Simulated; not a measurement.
# NdO4Hg2Cl, PBE: a self-consistent calculation at fixed positions

Program: an electronic-structure code (development build), plane waves with its own PAW datasets. The cell is a known structure type with other elements put in, then strained and with its atoms displaced. It was generated, and needn't be a real material.

## Input

Lengths are in Å, energies in eV and positions fractional. Keys for the starting density, mixing and convergence are left out.

```yaml
crystal:
  lattice:
    - [3.861747, -0.039862, -0.010886]
    - [-0.039862, 3.86018, 0.065213]
    - [-0.025158, 0.150704, 9.048325]
  atoms:
    - { symbol: Nd, position: [0.009507, 0.000115, 0.001505] }
    - { symbol: O, position: [0.495661, 0.007066, 0.846734] }
    - { symbol: O, position: [0.003906, 0.494682, 0.848864] }
    - { symbol: O, position: [0.489625, 0.994202, 0.146083] }
    - { symbol: O, position: [0.005366, 0.502936, 0.15121] }
    - { symbol: Hg, position: [0.500742, 0.500672, 0.727615] }
    - { symbol: Hg, position: [0.498847, 0.500221, 0.281776] }
    - { symbol: Cl, position: [0.997244, 0.992482, 0.500698] }
kpoints:
  mp_grid: { grid: [5, 5, 2], shift: [0.0, 0.0, 0.0] }
magnetization:
  spin_polarized: false
scf:
  occupations: { method: fermi_dirac }
  lower_state_search: "off"
hamiltonian:
  pseudopotentials: { kind: paw }
  xc: pbe
basis:
  ecutwfc: 420
```

## Result

- Free energy: -38304.5745 eV per cell, -4788.0718 eV per atom (its zero depends on the PAW datasets)
- Energy extrapolated to zero smearing: -38304.3643 eV per cell
- Valence electrons: 85
- k-points at the start of the run: 26
- Spin: not polarised

Electrons near each atom are the smooth valence density's integral over a sphere (radii in Å: Nd 1.40, O 0.95, Hg 1.40, Cl 1.28). The spheres may overlap, only waves up to 11 Å⁻¹ are summed, and the values aren't ionic charges.

| Atom | Electrons |
|---|---|
| Nd 1 | 11.60 |
| O 2 | 5.59 |
| O 3 | 5.59 |
| O 4 | 5.58 |
| O 5 | 5.58 |
| Hg 6 | 18.51 |
| Hg 7 | 18.42 |
| Cl 8 | 6.07 |

Long-wave Fourier components of the smooth valence density, as its integral over the cell times exp(-iG·r), in electrons:

| h k l | d, Å | Re | Im |
|---|---|---|---|
| 0 0 1 | 9.044 | 13.4 | 0.24 |
| 0 0 2 | 4.522 | -21.8 | 1.38 |
| 1 0 0 | 3.861 | -16.3 | -1.23 |
| 0 1 0 | 3.858 | -16.3 | 0.18 |
| 0 1 1 | 3.592 | 8.91 | -0.34 |
| 1 0 -1 | 3.558 | 8.55 | -0.66 |
| 1 0 1 | 3.545 | 7.83 | -1.29 |
| 0 1 -1 | 3.506 | 7.79 | -0.23 |
| 0 0 3 | 3.015 | -1.89 | -1.80 |
| 0 1 2 | 2.985 | 34.0 | -1.51 |
| 1 0 -2 | 2.944 | 32.8 | 1.29 |
| 1 0 2 | 2.929 | 32.4 | -1.48 |
| 0 1 -2 | 2.888 | 31.9 | 1.74 |
| 1 -1 0 | 2.757 | 15.1 | -0.46 |

This state isn't known to be the ground state.
